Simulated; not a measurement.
# HgS4Tl, a composed functional: a self-consistent calculation at fixed positions

Program: an electronic-structure code (development build), plane waves with its own PAW datasets. The cell is a known structure type with other elements put in, at an estimated volume. It was generated, and needn't be a real material.

## Input

Lengths are in Å, energies in eV and positions fractional. Keys for the starting density, mixing and convergence are left out.

```yaml
crystal:
  lattice:
    - [0.0, 0.0, 4.43867]
    - [5.884057, -5.884057, 2.219335]
    - [5.884057, 5.884057, -2.219335]
  atoms:
    - { symbol: Hg, position: [0.0, 0.0, 0.0] }
    - { symbol: S, position: [0.424, 0.014, 0.282] }
    - { symbol: S, position: [0.562, 0.282, 0.986] }
    - { symbol: S, position: [0.156, 0.986, 0.718] }
    - { symbol: S, position: [0.858, 0.718, 0.014] }
    - { symbol: Tl, position: [0.75, 0.5, 0.5] }
kpoints:
  mp_grid: { grid: [4, 2, 2], shift: [0.0, 0.0, 0.0] }
magnetization:
  spin_polarized: false
scf:
  occupations: { method: fermi_dirac }
  lower_state_search: "off"
hamiltonian:
  pseudopotentials: { kind: paw }
  xc: { exchange: r2scan, correlation: pbe }
basis:
  ecutwfc: 500
```

## Result

- Free energy: -28896.7811 eV per cell, -4816.1302 eV per atom (its zero depends on the PAW datasets)
- Energy extrapolated to zero smearing: -28896.4803 eV per cell
- Valence electrons: 57
- k-points at the start of the run: 12
- Spin: not polarised

Electrons near each atom are the smooth valence density's integral over a sphere (radii in Å: Hg 1.40, S 1.32, Tl 1.40). The spheres may overlap, only waves up to 11 Å⁻¹ are summed, and the values aren't ionic charges.

| Atom | Electrons |
|---|---|
| Hg 1 | 18.38 |
| S 2 | 4.88 |
| S 3 | 4.88 |
| S 4 | 4.88 |
| S 5 | 4.88 |
| Tl 6 | 11.03 |

Long-wave Fourier components of the smooth valence density, as its integral over the cell times exp(-iG·r), in electrons:

| h k l | d, Å | Re | Im |
|---|---|---|---|
| 0 0 1 | 8.321 | 15.9 | 0.00 |
| 0 1 0 | 8.321 | 15.9 | 0.00 |
| 0 1 1 | 5.884 | 23.7 | 0.00 |
| 0 1 -1 | 5.884 | 23.7 | 0.00 |
| 0 0 2 | 4.161 | 24.6 | 0.00 |
| 0 2 0 | 4.161 | 24.6 | 0.00 |
| 1 0 0 | 4.153 | 12.9 | 8.45 |
| 1 0 -1 | 4.153 | 12.9 | -8.45 |
| 1 1 0 | 4.153 | 12.9 | -8.45 |
| 1 1 -1 | 4.153 | 12.9 | 8.45 |
| 0 1 2 | 3.721 | -0.18 | 0.00 |
| 0 1 -2 | 3.721 | -3.00 | 0.00 |
| 0 2 1 | 3.721 | -3.00 | 0.00 |
| 0 2 -1 | 3.721 | -0.18 | 0.00 |

This state isn't known to be the ground state.
